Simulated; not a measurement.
# HSiGaCa, HSE06: a self-consistent calculation at fixed positions

Program: an electronic-structure code (development build), plane waves with its own PAW datasets. The cell is strained, with displaced atoms. It was generated, and needn't be a real material.

## Input

Lengths are in Å, energies in eV and positions fractional. Keys for the starting density, mixing and convergence are left out.

```yaml
crystal:
  lattice:
    - [4.126623, -0.031171, -0.153258]
    - [-2.090307, 3.49479, 0.074723]
    - [-0.17842, -0.002561, 4.610207]
  atoms:
    - { symbol: H, position: [0.702359, 0.331927, 0.946039] }
    - { symbol: Si, position: [0.333728, 0.662469, 0.409342] }
    - { symbol: Ga, position: [0.679237, 0.364105, 0.553473] }
    - { symbol: Ca, position: [0.999044, 0.007181, 0.017768] }
kpoints:
  mp_grid: { grid: [3, 4, 3], shift: [0, 0, 0] }
magnetization:
  spin_polarized: false
scf:
  occupations: { method: fermi_dirac }
hamiltonian:
  pseudopotentials: { kind: paw }
  xc: hse06
basis:
  ecutwfc: 420
```

## Result

The hybrid ran on the mesh above. Its free energy and density were then corrected to a 5×5×4 mesh, by adding the change that a PBE run showed between the two meshes.

- Free energy: -6254.6488 eV per cell, -1563.6622 eV per atom (its zero depends on the PAW datasets)
- Valence electrons: 28
- k-points at the start of the run: 19
- Spin: not polarised

Electrons near each atom are the smooth valence density's integral over a sphere (radii in Å: H 0.66, Si 1.40, Ga 1.40, Ca 1.40). The spheres may overlap, only waves up to 11 Å⁻¹ are summed, and the values aren't ionic charges.

| Atom | Electrons |
|---|---|
| H 1 | 0.67 |
| Si 2 | 3.45 |
| Ga 3 | 12.27 |
| Ca 4 | 8.47 |

Long-wave Fourier components of the smooth valence density, as its integral over the cell times exp(-iG·r), in electrons:

| h k l | d, Å | Re | Im |
|---|---|---|---|
| 0 0 1 | 4.600 | -4.10 | 1.72 |
| 1 -1 0 | 3.567 | 0.99 | -7.80 |
| 1 0 0 | 3.520 | 0.97 | 8.23 |
| 0 1 0 | 3.479 | -1.45 | -6.94 |
| 1 -1 -1 | 2.912 | 5.30 | 8.49 |
| 1 0 -1 | 2.889 | 12.6 | -4.56 |
| 0 1 -1 | 2.777 | 7.89 | 7.15 |
| 0 1 1 | 2.772 | 13.3 | 2.49 |
| 1 -1 1 | 2.735 | 11.4 | 5.07 |
| 1 0 1 | 2.711 | 5.52 | -7.78 |
| 0 0 2 | 2.300 | 10.8 | -5.15 |
| 2 -1 0 | 2.059 | 11.2 | 0.26 |
| 1 -2 0 | 2.034 | 10.8 | 2.36 |
| 1 1 0 | 2.008 | 10.7 | -2.11 |

This state isn't known to be the ground state.
